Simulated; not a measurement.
# Ge8Mo4, PBE: a self-consistent calculation at fixed positions

Program: an electronic-structure code (development build), plane waves with its own PAW datasets. The cell is a slab in vacuum. It was generated, and needn't be a real material.

## Input

Lengths are in Å, energies in eV and positions fractional. Keys for the starting density, mixing and convergence are left out.

```yaml
crystal:
  lattice:
    - [3.406823, 0.0, 0.0]
    - [0.119767, -6.209836, 0.0]
    - [0.0, 0.0, 17.150204]
  atoms:
    - { symbol: Ge, position: [0.233492, 0.868843, 0.141908] }
    - { symbol: Ge, position: [0.702539, 0.621369, 0.38588] }
    - { symbol: Ge, position: [0.207329, 0.349256, 0.342635] }
    - { symbol: Ge, position: [0.737566, 0.137348, 0.10205] }
    - { symbol: Mo, position: [0.233444, 0.238407, 0.207028] }
    - { symbol: Mo, position: [0.704577, 0.235398, 0.448465] }
    - { symbol: Mo, position: [0.2159, 0.748455, 0.282249] }
    - { symbol: Mo, position: [0.73794, 0.748613, 0.037552] }
    - { symbol: Ge, position: [0.187851, 0.913894, 0.435218] }
    - { symbol: Ge, position: [0.736583, 0.552363, 0.18611] }
    - { symbol: Ge, position: [0.23821, 0.433052, 0.059483] }
    - { symbol: Ge, position: [0.699897, 0.05383, 0.303078] }
kpoints:
  mp_grid: { grid: [5, 3, 1], shift: [0.0, 0.0, 0.0] }
magnetization:
  spin_polarized: false
scf:
  occupations: { method: fermi_dirac }
  lower_state_search: "off"
hamiltonian:
  pseudopotentials: { kind: paw }
  xc: pbe
basis:
  ecutwfc: 420
```

## Result

- Free energy: -54178.7783 eV per cell, -4514.8982 eV per atom (its zero depends on the PAW datasets)
- Energy extrapolated to zero smearing: -54178.6785 eV per cell
- Valence electrons: 168
- k-points at the start of the run: 8
- Spin: not polarised

Electrons near each atom are the smooth valence density's integral over a sphere (radii in Å: Ge 1.40, Mo 1.40). The spheres may overlap, only waves up to 11 Å⁻¹ are summed, and the values aren't ionic charges.

| Atom | Electrons |
|---|---|
| Ge 1 | 13.52 |
| Ge 2 | 13.34 |
| Ge 3 | 13.57 |
| Ge 4 | 13.38 |
| Mo 5 | 13.11 |
| Mo 6 | 12.70 |
| Mo 7 | 13.01 |
| Mo 8 | 12.68 |
| Ge 9 | 13.01 |
| Ge 10 | 13.20 |
| Ge 11 | 13.05 |
| Ge 12 | 13.37 |

Long-wave Fourier components of the smooth valence density, as its integral over the cell times exp(-iG·r), in electrons:

| h k l | d, Å | Re | Im |
|---|---|---|---|
| 0 0 1 | 17.150 | 4.02 | -110 |
| 0 0 2 | 8.575 | -4.45 | -0.70 |
| 0 1 0 | 6.210 | 1.31 | -0.53 |
| 0 1 1 | 5.839 | -8.72 | 5.69 |
| 0 1 -1 | 5.839 | -5.50 | 7.32 |
| 0 0 3 | 5.717 | 4.17 | -41.2 |
| 0 1 2 | 5.029 | 0.15 | 1.79 |
| 0 1 -2 | 5.029 | 0.30 | 2.23 |
| 0 0 4 | 4.288 | -15.7 | -3.24 |
| 0 1 3 | 4.206 | -10.8 | 6.06 |
| 0 1 -3 | 4.206 | -9.98 | 7.15 |
| 0 1 4 | 3.528 | -0.26 | 3.91 |
| 0 1 -4 | 3.528 | 2.54 | -0.24 |
| 0 0 5 | 3.430 | -0.31 | -12.4 |

This state isn't known to be the ground state.
